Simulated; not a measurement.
# Bi2Se2Te, PBE with spin-orbit coupling: a self-consistent calculation at fixed positions

Program: an electronic-structure code (development build), plane waves with its own PAW datasets. The cell is strained, with displaced atoms. It was generated, and needn't be a real material.

## Input

Lengths are in Å, energies in eV and positions fractional. Keys for the starting density, mixing and convergence are left out.

```yaml
crystal:
  lattice:
    - [4.240262, 0.047576, -0.111302]
    - [-2.078929, 3.648725, 0.17065]
    - [-2.364824, 1.508699, 10.323957]
  atoms:
    - { symbol: Bi, position: [0.400832, 0.602652, 0.174306] }
    - { symbol: Bi, position: [0.597887, 0.439581, 0.798351] }
    - { symbol: Se, position: [0.235362, 0.738868, 0.658973] }
    - { symbol: Se, position: [0.832706, 0.22852, 0.370957] }
    - { symbol: Te, position: [0.024049, 0.000138, 0.000202] }
kpoints:
  mp_grid: { grid: [5, 5, 2], shift: [0.0, 0.5, 0.0] }
magnetization:
  noncollinear: true
  spin_orbit: true
scf:
  occupations: { method: fermi_dirac }
hamiltonian:
  pseudopotentials: { kind: paw_fr }
  xc: pbe
basis:
  ecutwfc: 420
```

## Result

- Free energy: -42797.7009 eV per cell, -8559.5402 eV per atom (its zero depends on the PAW datasets)
- Energy extrapolated to zero smearing: -42797.6865 eV per cell
- Valence electrons: 78
- k-points at the start of the run: 26
- Spin: spinor wavefunctions, with every site's spin moment under 0.01 μB

Electrons near each atom are the smooth valence density's integral over a sphere (radii in Å: Bi 1.40, Se 1.40, Te 1.40). The spheres may overlap, only waves up to 11 Å⁻¹ are summed, and the values aren't ionic charges.

| Atom | Electrons |
|---|---|
| Bi 1 | 12.73 |
| Bi 2 | 12.87 |
| Se 3 | 15.01 |
| Se 4 | 14.71 |
| Te 5 | 14.18 |

Long-wave Fourier components of the smooth valence density, as its integral over the cell times exp(-iG·r), in electrons:

| h k l | d, Å | Re | Im |
|---|---|---|---|
| 0 0 1 | 10.205 | 6.72 | 2.62 |
| 0 0 2 | 5.102 | -9.65 | -1.50 |
| 1 0 0 | 3.674 | 2.56 | -3.29 |
| 1 -1 -1 | 3.636 | 5.71 | -3.90 |
| 0 1 1 | 3.617 | -6.34 | -0.31 |
| 1 0 -1 | 3.615 | -7.52 | 0.77 |
| 0 1 0 | 3.614 | -4.53 | 2.22 |
| 1 -1 0 | 3.472 | -3.28 | 6.40 |
| 0 0 3 | 3.401 | 15.1 | -10.2 |
| 1 -1 -2 | 3.380 | 6.32 | -2.62 |
| 1 0 1 | 3.318 | 7.90 | -6.78 |
| 0 1 2 | 3.236 | 48.2 | -1.25 |
| 0 1 -1 | 3.229 | 14.1 | 6.28 |
| 1 0 -2 | 3.192 | 45.4 | -4.74 |

This state isn't known to be the ground state.
